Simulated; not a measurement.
# Ni3Se2Pb2, a composed functional +U: a self-consistent calculation at fixed positions

Program: an electronic-structure code (development build), plane waves with its own PAW datasets. The cell is strained, with displaced atoms. It was generated, and needn't be a real material.

## Input

Lengths are in Å, energies in eV and positions fractional. Keys for the starting density, mixing and convergence are left out.

```yaml
crystal:
  lattice:
    - [2.78799, 4.636673, 0.02162]
    - [-2.926399, 4.716584, 0.051084]
    - [0.021156, -3.082164, 4.57238]
  atoms:
    - { symbol: Ni, position: [0.057176, 0.957202, 0.491805] }
    - { symbol: Ni, position: [0.483487, 0.960787, 0.466375] }
    - { symbol: Ni, position: [0.964093, 0.520174, 0.525703] }
    - { symbol: Se, position: [0.300163, 0.248415, 0.82958] }
    - { symbol: Se, position: [0.73139, 0.759773, 0.142815] }
    - { symbol: Pb, position: [0.514919, 0.514171, 0.542993] }
    - { symbol: Pb, position: [0.022272, 0.020185, 0.017787] }
kpoints:
  mp_grid: { grid: [4, 4, 4], shift: [0.5, 0.5, 0.5] }
magnetization:
  spin_polarized: false
scf:
  occupations: { method: gaussian, width: 0.2917 }
  lower_state_search: "off"
hamiltonian:
  pseudopotentials: { kind: paw }
  xc: { exchange: rpw86, correlation: pbe }
  hubbard:
    projectors: all-electron-ortho-atomic
    sites: [{ species: Ni, l: d, u_eff: 1.15 }]
basis:
  ecutwfc: 420
```

## Result

- Free energy: -52585.1497 eV per cell, -7512.1642 eV per atom (its zero depends on the PAW datasets)
- Energy extrapolated to zero smearing: -52585.0814 eV per cell
- Valence electrons: 114
- k-points at the start of the run: 32
- Spin: not polarised

Electrons near each atom are the smooth valence density's integral over a sphere (radii in Å: Ni 1.38, Se 1.40, Pb 1.40). The spheres may overlap, only waves up to 11 Å⁻¹ are summed, and the values aren't ionic charges.

| Atom | Electrons |
|---|---|
| Ni 1 | 18.30 |
| Ni 2 | 18.05 |
| Ni 3 | 17.77 |
| Se 4 | 15.40 |
| Se 5 | 15.38 |
| Pb 6 | 12.16 |
| Pb 7 | 12.07 |

Eigenvalues of the Hubbard occupation matrices (for one spin):

- Ni 1 3d: 0.78 0.91 0.92 0.94 0.95
- Ni 2 3d: 0.79 0.90 0.92 0.94 0.95
- Ni 3 3d: 0.78 0.89 0.93 0.94 0.95

Long-wave Fourier components of the smooth valence density, as its integral over the cell times exp(-iG·r), in electrons:

| h k l | d, Å | Re | Im |
|---|---|---|---|
| 0 1 0 | 4.674 | 15.9 | 9.70 |
| 0 0 1 | 4.596 | -32.0 | 1.29 |
| 1 0 0 | 4.543 | 8.75 | -3.58 |
| 1 1 -1 | 4.407 | 4.94 | 8.19 |
| 0 1 -1 | 3.983 | -16.5 | 0.57 |
| 1 0 -1 | 3.948 | -17.2 | 4.41 |
| 1 1 0 | 3.897 | -20.4 | -9.17 |
| 1 -1 0 | 2.856 | 19.5 | -12.2 |
| 0 1 1 | 2.849 | 19.5 | -17.0 |
| 1 0 1 | 2.801 | 14.4 | 2.95 |
| 1 2 -1 | 2.769 | 17.6 | -4.78 |
| 1 1 -2 | 2.754 | 11.7 | -8.22 |
| 2 1 -1 | 2.704 | 19.4 | 1.11 |
| 1 -1 -1 | 2.437 | 18.8 | 7.48 |

This state isn't known to be the ground state.
